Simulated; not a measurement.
# ClSe, PBE: a self-consistent calculation at fixed positions

Program: an electronic-structure code (development build), plane waves with its own PAW datasets. The cell is a known structure type with other elements put in, at an estimated volume. It was generated, and needn't be a real material.

## Input

Lengths are in Å, energies in eV and positions fractional. Keys for the starting density, mixing and convergence are left out.

```yaml
crystal:
  lattice:
    - [0.0, 3.017522, 3.017522]
    - [3.017522, 0.0, 3.017522]
    - [3.017522, 3.017522, 0.0]
  atoms:
    - { symbol: Cl, position: [0.0, 0.0, 0.0] }
    - { symbol: Se, position: [0.25, 0.25, 0.25] }
kpoints:
  mp_grid: { grid: [5, 5, 5], shift: [0.0, 0.0, 0.0] }
magnetization:
  spin_polarized: false
scf:
  occupations: { method: fermi_dirac, width: 0.1315 }
  lower_state_search: "off"
hamiltonian:
  pseudopotentials: { kind: paw }
  xc: pbe
basis:
  ecutwfc: 420
```

## Result

- Free energy: -6546.6996 eV per cell, -3273.3498 eV per atom (its zero depends on the PAW datasets)
- Energy extrapolated to zero smearing: -6546.6355 eV per cell
- Valence electrons: 23
- k-points at the start of the run: 10
- Spin: not polarised

Electrons near each atom are the smooth valence density's integral over a sphere (radii in Å: Cl 1.28, Se 1.40). The spheres may overlap, only waves up to 11 Å⁻¹ are summed, and the values aren't ionic charges.

| Atom | Electrons |
|---|---|
| Cl 1 | 6.09 |
| Se 2 | 14.69 |

Long-wave Fourier components of the smooth valence density, as the integral over the cell of the density times exp(-iG·r), in electrons:

| h k l | d, Å | Re | Im |
|---|---|---|---|
| 0 0 1 | 3.484 | 4.10 | -11.8 |
| 0 1 0 | 3.484 | 4.10 | -11.8 |
| 1 0 0 | 3.484 | 4.10 | -11.8 |
| 1 1 1 | 3.484 | 4.10 | 11.8 |
| 0 1 1 | 3.018 | -7.39 | 0.00 |
| 1 0 1 | 3.018 | -7.39 | 0.00 |
| 1 1 0 | 3.018 | -7.39 | 0.00 |
| 1 2 1 | 2.134 | 9.99 | 0.00 |
| 2 1 1 | 2.134 | 9.99 | 0.00 |
| 0 1 -1 | 2.134 | 9.99 | 0.00 |
| 1 0 -1 | 2.134 | 9.99 | 0.00 |
| 1 1 2 | 2.134 | 9.99 | 0.00 |
| 1 -1 0 | 2.134 | 9.99 | 0.00 |
| 0 1 2 | 1.820 | 0.94 | 7.08 |

This state isn't known to be the ground state.
